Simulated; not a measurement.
# Sb8Ag8Mg8, a composed functional: a self-consistent calculation at fixed positions

Program: an electronic-structure code (development build), plane waves with its own PAW datasets. The cell is strained, with displaced atoms. It was generated, and needn't be a real material.

## Input

Lengths are in Å, energies in eV and positions fractional. Keys for the starting density, mixing and convergence are left out.

```yaml
crystal:
  lattice:
    - [8.770263, 4.403935, 0.023991]
    - [0.017823, 8.772224, -0.003578]
    - [0.020092, -0.002789, 6.87737]
  atoms:
    - { symbol: Sb, position: [0.135775, 0.086325, 0.713359] }
    - { symbol: Sb, position: [0.114032, 0.583535, 0.736133] }
    - { symbol: Sb, position: [0.620925, 0.339438, 0.762194] }
    - { symbol: Sb, position: [0.606023, 0.847936, 0.744507] }
    - { symbol: Sb, position: [0.350433, 0.175153, 0.321056] }
    - { symbol: Sb, position: [0.369785, 0.671251, 0.268364] }
    - { symbol: Sb, position: [0.859363, 0.448126, 0.253592] }
    - { symbol: Sb, position: [0.910028, 0.922984, 0.284294] }
    - { symbol: Ag, position: [0.369005, 0.382198, 0.991363] }
    - { symbol: Ag, position: [0.368289, 0.897679, 0.006596] }
    - { symbol: Ag, position: [0.904909, 0.166137, 0.004338] }
    - { symbol: Ag, position: [0.873223, 0.744724, 0.970675] }
    - { symbol: Ag, position: [0.143269, 0.329103, 0.016834] }
    - { symbol: Ag, position: [0.137471, 0.817005, 0.996435] }
    - { symbol: Ag, position: [0.618456, 0.064685, 0.97078] }
    - { symbol: Ag, position: [0.577878, 0.592971, 0.002593] }
    - { symbol: Mg, position: [0.139075, 0.055384, 0.322261] }
    - { symbol: Mg, position: [0.095083, 0.553688, 0.324538] }
    - { symbol: Mg, position: [0.626724, 0.312363, 0.35638] }
    - { symbol: Mg, position: [0.634152, 0.80338, 0.329408] }
    - { symbol: Mg, position: [0.387624, 0.158235, 0.633278] }
    - { symbol: Mg, position: [0.386165, 0.691851, 0.677132] }
    - { symbol: Mg, position: [0.853744, 0.469278, 0.636337] }
    - { symbol: Mg, position: [0.880962, 0.946611, 0.698047] }
kpoints:
  mp_grid: { grid: [2, 3, 3], shift: [0.5, 0.0, 0.5] }
magnetization:
  spin_polarized: false
scf:
  occupations: { method: fermi_dirac }
  lower_state_search: "off"
hamiltonian:
  pseudopotentials: { kind: paw }
  xc: { exchange: pbe, correlation: pbe }
basis:
  ecutwfc: 420
```

## Result

- Free energy: -127990.6679 eV per cell, -5332.9445 eV per atom (its zero depends on the PAW datasets)
- Energy extrapolated to zero smearing: -127990.5920 eV per cell
- Valence electrons: 352
- k-points at the start of the run: 9
- Spin: not polarised

Electrons near each atom are the smooth valence density's integral over a sphere (radii in Å: Sb 1.40, Ag 1.40, Mg 1.40). The spheres may overlap, only waves up to 11 Å⁻¹ are summed, and the values aren't ionic charges.

| Atom | Electrons |
|---|---|
| Sb 1 | 13.21 |
| Sb 2 | 13.22 |
| Sb 3 | 13.26 |
| Sb 4 | 13.35 |
| Sb 5 | 13.40 |
| Sb 6 | 13.28 |
| Sb 7 | 13.24 |
| Sb 8 | 13.21 |
| Ag 9 | 18.17 |
| Ag 10 | 18.25 |
| Ag 11 | 18.07 |
| Ag 12 | 18.20 |
| Ag 13 | 18.17 |
| Ag 14 | 18.20 |
| Ag 15 | 18.19 |
| Ag 16 | 18.30 |
| Mg 17 | 8.97 |
| Mg 18 | 8.87 |
| Mg 19 | 8.75 |
| Mg 20 | 8.77 |
| Mg 21 | 9.36 |
| Mg 22 | 8.87 |
| Mg 23 | 8.82 |
| Mg 24 | 8.91 |

Long-wave Fourier components of the smooth valence density, as the integral over the cell of the density times exp(-iG·r), in electrons:

| h k l | d, Å | Re | Im |
|---|---|---|---|
| 1 0 0 | 8.761 | -2.39 | -12.4 |
| 1 1 0 | 7.857 | -0.93 | 0.47 |
| 0 1 0 | 7.831 | 9.95 | 7.90 |
| 0 0 1 | 6.877 | 87.4 | 4.65 |
| 1 0 1 | 5.425 | -8.61 | -13.1 |
| 1 0 -1 | 5.394 | 5.34 | 3.22 |
| 1 1 1 | 5.180 | -0.55 | 6.52 |
| 0 1 -1 | 5.176 | 7.14 | 2.06 |
| 1 1 -1 | 5.170 | 19.3 | 10.2 |
| 0 1 1 | 5.159 | 2.17 | 15.2 |
| 2 1 0 | 4.871 | -5.00 | 15.1 |
| 1 -1 0 | 4.853 | 11.3 | -1.10 |
| 1 2 0 | 4.386 | 3.68 | 9.91 |
| 2 0 0 | 4.381 | 9.90 | 1.13 |

This state isn't known to be the ground state.
